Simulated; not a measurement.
# Ta3RhGe5, PBE: a self-consistent calculation at fixed positions

Program: an electronic-structure code (development build), plane waves with its own PAW datasets. The cell is a crystal's, with a point defect. It was generated, and needn't be a real material.

## Input

Lengths are in Å, energies in eV and positions fractional. Keys for the starting density, mixing and convergence are left out.

```yaml
crystal:
  lattice:
    - [2.510623, 4.252456, 0.084108]
    - [-2.443653, 4.213791, -0.01218]
    - [0.148569, 0.064075, 7.586394]
  atoms:
    - { symbol: Ta, position: [0.486918, 0.521186, 0.506995] }
    - { symbol: Ta, position: [0.498447, 0.97833, 0.812594] }
    - { symbol: Ta, position: [0.031775, 0.49242, 0.190411] }
    - { symbol: Rh, position: [0.147082, 0.190656, 0.481553] }
    - { symbol: Ge, position: [0.845702, 0.364026, 0.840864] }
    - { symbol: Ge, position: [0.727523, 0.132071, 0.190478] }
    - { symbol: Ge, position: [0.82105, 0.847271, 0.506083] }
    - { symbol: Ge, position: [0.134535, 0.690063, 0.834] }
    - { symbol: Ge, position: [0.342663, 0.837615, 0.17581] }
kpoints:
  mp_grid: { grid: [4, 4, 3], shift: [0.5, 0.0, 0.0] }
magnetization:
  spin_polarized: false
scf:
  occupations: { method: fermi_dirac }
  lower_state_search: "off"
hamiltonian:
  pseudopotentials: { kind: paw }
  xc: pbe
basis:
  ecutwfc: 420
```

## Result

- Free energy: -57674.3912 eV per cell, -6408.2657 eV per atom (its zero depends on the PAW datasets)
- Energy extrapolated to zero smearing: -57674.2956 eV per cell
- Valence electrons: 126
- k-points at the start of the run: 24
- Spin: not polarised

Electrons near each atom are the smooth valence density's integral over a sphere (radii in Å: Ta 1.40, Rh 1.40, Ge 1.40). The spheres may overlap, only waves up to 11 Å⁻¹ are summed, and the values aren't ionic charges.

| Atom | Electrons |
|---|---|
| Ta 1 | 10.98 |
| Ta 2 | 11.10 |
| Ta 3 | 11.11 |
| Rh 4 | 16.30 |
| Ge 5 | 13.03 |
| Ge 6 | 13.03 |
| Ge 7 | 13.14 |
| Ge 8 | 13.03 |
| Ge 9 | 13.06 |

Long-wave Fourier components of the smooth valence density, as its integral over the cell times exp(-iG·r), in electrons:

| h k l | d, Å | Re | Im |
|---|---|---|---|
| 0 0 1 | 7.581 | -7.29 | -2.43 |
| 1 0 0 | 4.302 | 10.0 | -0.43 |
| 0 1 0 | 4.246 | 4.42 | 2.19 |
| 1 1 0 | 4.232 | -1.36 | -4.27 |
| 1 0 1 | 3.811 | -2.09 | 2.72 |
| 0 0 2 | 3.791 | -5.01 | 4.79 |
| 0 1 -1 | 3.744 | 1.00 | 10.6 |
| 1 1 1 | 3.722 | 6.40 | -3.60 |
| 1 0 -1 | 3.676 | 0.96 | -1.30 |
| 1 1 -1 | 3.670 | 6.06 | 2.43 |
| 0 1 1 | 3.665 | -7.34 | -3.10 |
| 1 0 2 | 2.905 | 3.44 | 7.48 |
| 0 1 -2 | 2.863 | -2.83 | 5.16 |
| 1 1 2 | 2.847 | -1.77 | -4.31 |

This state isn't known to be the ground state.
